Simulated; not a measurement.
# O2S2La2Ag2, a composed functional: a self-consistent calculation at fixed positions

Program: an electronic-structure code (development build), plane waves with its own PAW datasets. The cell is a known structure type with other elements put in, at an estimated volume, with no exact symmetry. It was generated, and needn't be a real material.

## Input

Lengths are in Å, energies in eV and positions fractional. Keys for the starting density, mixing and convergence are left out.

```yaml
crystal:
  lattice:
    - [4.00613631, -0.04240343, 0.03138976]
    - [-0.04240343, 4.21582469, -0.01625978]
    - [0.06690272, -0.03465672, 8.70102414]
  atoms:
    - { symbol: O, position: [0.258942, 0.760331, 0.999205] }
    - { symbol: O, position: [0.748216, 0.234276, 0.001069] }
    - { symbol: S, position: [0.280633, 0.240647, 0.665388] }
    - { symbol: S, position: [0.71851, 0.7744, 0.336177] }
    - { symbol: La, position: [0.252637, 0.241641, 0.138973] }
    - { symbol: La, position: [0.763595, 0.739595, 0.835637] }
    - { symbol: Ag, position: [0.255672, 0.76554, 0.512535] }
    - { symbol: Ag, position: [0.73226, 0.247215, 0.506455] }
kpoints:
  mp_grid: { grid: [5, 4, 2], shift: [0.0, 0.0, 0.0] }
magnetization:
  spin_polarized: false
scf:
  occupations: { method: fermi_dirac, width: 0.0133 }
  lower_state_search: "off"
hamiltonian:
  pseudopotentials: { kind: paw }
  xc: { exchange: b88, correlation: pbe }
basis:
  ecutwfc: 420
```

## Result

- Free energy: -30724.5871 eV per cell, -3840.5734 eV per atom (its zero depends on the PAW datasets)
- Energy extrapolated to zero smearing: -30724.5871 eV per cell
- Valence electrons: 84
- k-points at the start of the run: 22
- Spin: not polarised

Electrons near each atom are the smooth valence density's integral over a sphere (radii in Å: O 0.95, S 1.32, La 1.40, Ag 1.40). The spheres may overlap, only waves up to 11 Å⁻¹ are summed, and the values aren't ionic charges.

| Atom | Electrons |
|---|---|
| O 1 | 5.66 |
| O 2 | 5.67 |
| S 3 | 5.57 |
| S 4 | 5.43 |
| La 5 | 8.25 |
| La 6 | 8.16 |
| Ag 7 | 18.32 |
| Ag 8 | 18.35 |

Long-wave Fourier components of the smooth valence density, as its integral over the cell times exp(-iG·r), in electrons:

| h k l | d, Å | Re | Im |
|---|---|---|---|
| 0 0 1 | 8.700 | -18.7 | 3.01 |
| 0 0 2 | 4.350 | 33.2 | -4.35 |
| 0 1 0 | 4.215 | 3.40 | -0.08 |
| 1 0 0 | 4.005 | -3.63 | -0.09 |
| 0 1 -1 | 3.805 | 2.19 | 0.06 |
| 0 1 1 | 3.782 | -4.59 | -1.39 |
| 1 0 1 | 3.660 | 0.50 | -0.34 |
| 1 0 -1 | 3.617 | 4.68 | -1.07 |
| 0 1 -2 | 3.039 | 13.6 | -0.89 |
| 0 1 2 | 3.016 | -9.38 | -1.74 |
| 1 0 2 | 2.969 | -14.5 | -0.56 |
| 1 -1 0 | 2.934 | -21.2 | -2.20 |
| 1 0 -2 | 2.924 | 10.6 | -1.55 |
| 0 0 3 | 2.900 | -17.4 | 2.57 |

This state isn't known to be the ground state.
